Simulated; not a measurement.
# Be8B2, a composed functional: a self-consistent calculation at fixed positions

Program: an electronic-structure code (development build), plane waves with its own PAW datasets. The cell is strained, with displaced atoms. It was generated, and needn't be a real material.

## Input

Lengths are in Å, energies in eV and positions fractional. Keys for the starting density, mixing and convergence are left out.

```yaml
crystal:
  lattice:
    - [3.365008, 0.055426, 0.019046]
    - [0.055426, 3.358497, 0.006643]
    - [0.039855, 0.013901, 7.059322]
  atoms:
    - { symbol: Be, position: [0.99031, 0.010794, 0.996959] }
    - { symbol: Be, position: [0.482323, 0.495561, 0.005757] }
    - { symbol: Be, position: [0.006692, 0.490297, 0.480997] }
    - { symbol: Be, position: [0.503522, 0.997679, 0.511353] }
    - { symbol: B, position: [0.00097, 0.479344, 0.157695] }
    - { symbol: B, position: [0.513866, 0.977873, 0.841475] }
    - { symbol: Be, position: [0.989599, 0.021835, 0.296334] }
    - { symbol: Be, position: [0.50246, 0.457323, 0.309869] }
    - { symbol: Be, position: [0.52167, 0.487721, 0.699583] }
    - { symbol: Be, position: [0.008704, 0.999188, 0.6917] }
kpoints:
  mp_grid: { grid: [3, 3, 2], shift: [0, 0, 0] }
magnetization:
  spin_polarized: false
scf:
  occupations: { method: fermi_dirac }
hamiltonian:
  pseudopotentials: { kind: paw }
  xc:
    exchange: pbe
    correlation: pbe
    exx: { coeff: 0.372, omega: 0.257 }
basis:
  ecutwfc: 420
```

## Result

The hybrid ran on the mesh above. Its free energy and density were then corrected to a 5×5×3 mesh, by adding the change that a PBE run showed between the two meshes.

- Free energy: -1055.1239 eV per cell, -105.5124 eV per atom (its zero depends on the PAW datasets)
- Valence electrons: 22
- k-points at the start of the run: 10
- Spin: not polarised

Electrons near each atom are the smooth valence density's integral over a sphere (radii in Å: Be 1.31, B 1.15). The spheres may overlap, only waves up to 11 Å⁻¹ are summed, and the values aren't ionic charges.

| Atom | Electrons |
|---|---|
| Be 1 | 2.51 |
| Be 2 | 2.48 |
| Be 3 | 2.47 |
| Be 4 | 2.46 |
| B 5 | 3.17 |
| B 6 | 3.13 |
| Be 7 | 2.59 |
| Be 8 | 2.56 |
| Be 9 | 2.49 |
| Be 10 | 2.49 |

Long-wave Fourier components of the smooth valence density, as its integral over the cell times exp(-iG·r), in electrons:

| h k l | d, Å | Re | Im |
|---|---|---|---|
| 0 0 1 | 7.059 | 0.76 | -0.11 |
| 0 0 2 | 3.530 | -0.72 | 0.04 |
| 1 0 0 | 3.364 | 0.03 | 0.22 |
| 0 1 0 | 3.357 | 0.02 | -0.53 |
| 1 0 1 | 3.050 | -0.09 | -2.61 |
| 0 1 1 | 3.036 | -0.59 | 2.70 |
| 0 1 -1 | 3.027 | 0.59 | -2.47 |
| 1 0 -1 | 3.023 | 0.18 | 2.59 |
| 1 0 2 | 2.449 | -0.12 | -1.87 |
| 0 1 2 | 2.437 | -0.19 | 1.71 |
| 0 1 -2 | 2.428 | 0.14 | -1.54 |
| 1 0 -2 | 2.421 | 0.09 | 1.60 |
| 1 1 0 | 2.416 | -0.76 | -0.14 |
| 0 0 3 | 2.353 | -1.01 | -0.07 |

This state isn't known to be the ground state.
